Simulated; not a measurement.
# As3NF3, r2SCAN: a self-consistent calculation at fixed positions

Program: an electronic-structure code (development build), plane waves with its own PAW datasets. The cell is a known structure type with other elements put in, then strained and with its atoms displaced. It was generated, and needn't be a real material.

## Input

Lengths are in Å, energies in eV and positions fractional. Keys for the starting density, mixing and convergence are left out.

```yaml
crystal:
  lattice:
    - [4.455532, -0.04031, -0.152071]
    - [-0.04031, 4.347303, -0.108866]
    - [-0.152071, -0.108866, 4.224422]
  atoms:
    - { symbol: As, position: [0.011799, 0.510438, 0.466768] }
    - { symbol: As, position: [0.471225, 0.996476, 0.510772] }
    - { symbol: As, position: [0.474911, 0.483905, 0.063422] }
    - { symbol: "N", position: [0.515044, 0.533341, 0.501043] }
    - { symbol: F, position: [0.53858, 0.022969, 0.0281] }
    - { symbol: F, position: [0.979015, 0.503506, 0.017149] }
    - { symbol: F, position: [0.017469, 0.965602, 0.494065] }
kpoints:
  mp_grid: { grid: [4, 4, 4], shift: [0.5, 0.0, 0.0] }
magnetization:
  spin_polarized: false
scf:
  occupations: { method: fermi_dirac }
  lower_state_search: "off"
hamiltonian:
  pseudopotentials: { kind: paw }
  xc: r2scan
basis:
  ecutwfc: 500
```

## Result

- Free energy: -17397.4218 eV per cell, -2485.3460 eV per atom (its zero depends on the PAW datasets)
- Energy extrapolated to zero smearing: -17397.3896 eV per cell
- Valence electrons: 71
- k-points at the start of the run: 32
- Spin: not polarised

Electrons near each atom are the smooth valence density's integral over a sphere (radii in Å: As 1.40, N 1.02, F 0.96). The spheres may overlap, only waves up to 11 Å⁻¹ are summed, and the values aren't ionic charges.

| Atom | Electrons |
|---|---|
| As 1 | 14.33 |
| As 2 | 14.23 |
| As 3 | 14.49 |
| N 4 | 5.00 |
| F 5 | 6.78 |
| F 6 | 6.78 |
| F 7 | 6.77 |

Long-wave Fourier components of the smooth valence density, as its integral over the cell times exp(-iG·r), in electrons:

| h k l | d, Å | Re | Im |
|---|---|---|---|
| 1 0 0 | 4.447 | -9.74 | -2.93 |
| 0 1 0 | 4.342 | -10.0 | 1.21 |
| 0 0 1 | 4.213 | -10.5 | -8.08 |
| 1 0 -1 | 3.172 | -10.7 | 2.14 |
| 1 -1 0 | 3.140 | -12.2 | -2.50 |
| 0 1 -1 | 3.105 | -11.2 | -10.3 |
| 1 1 0 | 3.075 | -11.8 | 2.98 |
| 1 0 1 | 2.955 | -11.1 | 4.49 |
| 0 1 1 | 2.948 | -11.6 | 1.71 |
| 1 1 -1 | 2.591 | 6.88 | 5.28 |
| 1 -1 -1 | 2.533 | 8.19 | 3.72 |
| 1 -1 1 | 2.502 | 8.63 | 1.76 |
| 1 1 1 | 2.388 | 9.25 | 3.17 |
| 2 0 0 | 2.223 | 37.7 | 1.78 |

This state isn't known to be the ground state.
